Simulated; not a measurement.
# AgRh3Sb2, r2SCAN: a self-consistent calculation at fixed positions

Program: an electronic-structure code (development build), plane waves with its own PAW datasets. The cell is a crystal's, with a point defect. It was generated, and needn't be a real material.

## Input

Lengths are in Å, energies in eV and positions fractional. Keys for the starting density, mixing and convergence are left out.

```yaml
crystal:
  lattice:
    - [-3.153925, 0.046881, 3.018143]
    - [3.035421, -0.067012, 2.89964]
    - [-0.113892, 6.031066, -0.020131]
  atoms:
    - { symbol: Ag, position: [0.994438, 0.45816, 0.278486] }
    - { symbol: Rh, position: [0.507473, 0.005187, 0.750533] }
    - { symbol: Rh, position: [0.96854, 0.52018, 0.715845] }
    - { symbol: Rh, position: [0.453198, 0.962067, 0.230608] }
    - { symbol: Sb, position: [0.047063, 0.997193, 0.992705] }
    - { symbol: Sb, position: [0.533036, 0.511037, 0.49428] }
kpoints:
  mp_grid: { grid: [4, 4, 3], shift: [0.0, 0.5, 0.0] }
magnetization:
  spin_polarized: false
scf:
  occupations: { method: fermi_dirac }
  lower_state_search: "off"
hamiltonian:
  pseudopotentials: { kind: paw }
  xc: r2scan
basis:
  ecutwfc: 500
```

## Result

- Free energy: -39847.1164 eV per cell, -6641.1861 eV per atom (its zero depends on the PAW datasets)
- Energy extrapolated to zero smearing: -39847.0638 eV per cell
- Valence electrons: 100
- k-points at the start of the run: 24
- Spin: not polarised

Electrons near each atom are the smooth valence density's integral over a sphere (radii in Å: Ag 1.40, Rh 1.40, Sb 1.40). The spheres may overlap, only waves up to 11 Å⁻¹ are summed, and the values aren't ionic charges.

| Atom | Electrons |
|---|---|
| Ag 1 | 18.44 |
| Rh 2 | 16.39 |
| Rh 3 | 16.48 |
| Rh 4 | 16.48 |
| Sb 5 | 13.56 |
| Sb 6 | 13.68 |

Long-wave Fourier components of the smooth valence density, as its integral over the cell times exp(-iG·r), in electrons:

| h k l | d, Å | Re | Im |
|---|---|---|---|
| 0 0 1 | 6.028 | -4.35 | -1.73 |
| 1 0 0 | 4.360 | 1.94 | -1.07 |
| 0 1 0 | 4.192 | -1.60 | 1.43 |
| 1 0 1 | 3.568 | 7.09 | -7.96 |
| 1 0 -1 | 3.499 | 18.4 | -4.02 |
| 0 1 -1 | 3.493 | 28.0 | -2.61 |
| 0 1 1 | 3.393 | 23.8 | 2.88 |
| 1 -1 0 | 3.091 | -27.3 | -5.22 |
| 0 0 2 | 3.014 | -25.1 | -1.16 |
| 1 1 0 | 2.957 | -25.3 | -13.9 |
| 1 -1 1 | 2.793 | 7.70 | 0.85 |
| 1 -1 -1 | 2.710 | -2.58 | -3.33 |
| 1 1 -1 | 2.663 | 11.2 | 0.03 |
| 1 1 1 | 2.647 | -5.26 | 0.28 |

This state isn't known to be the ground state.
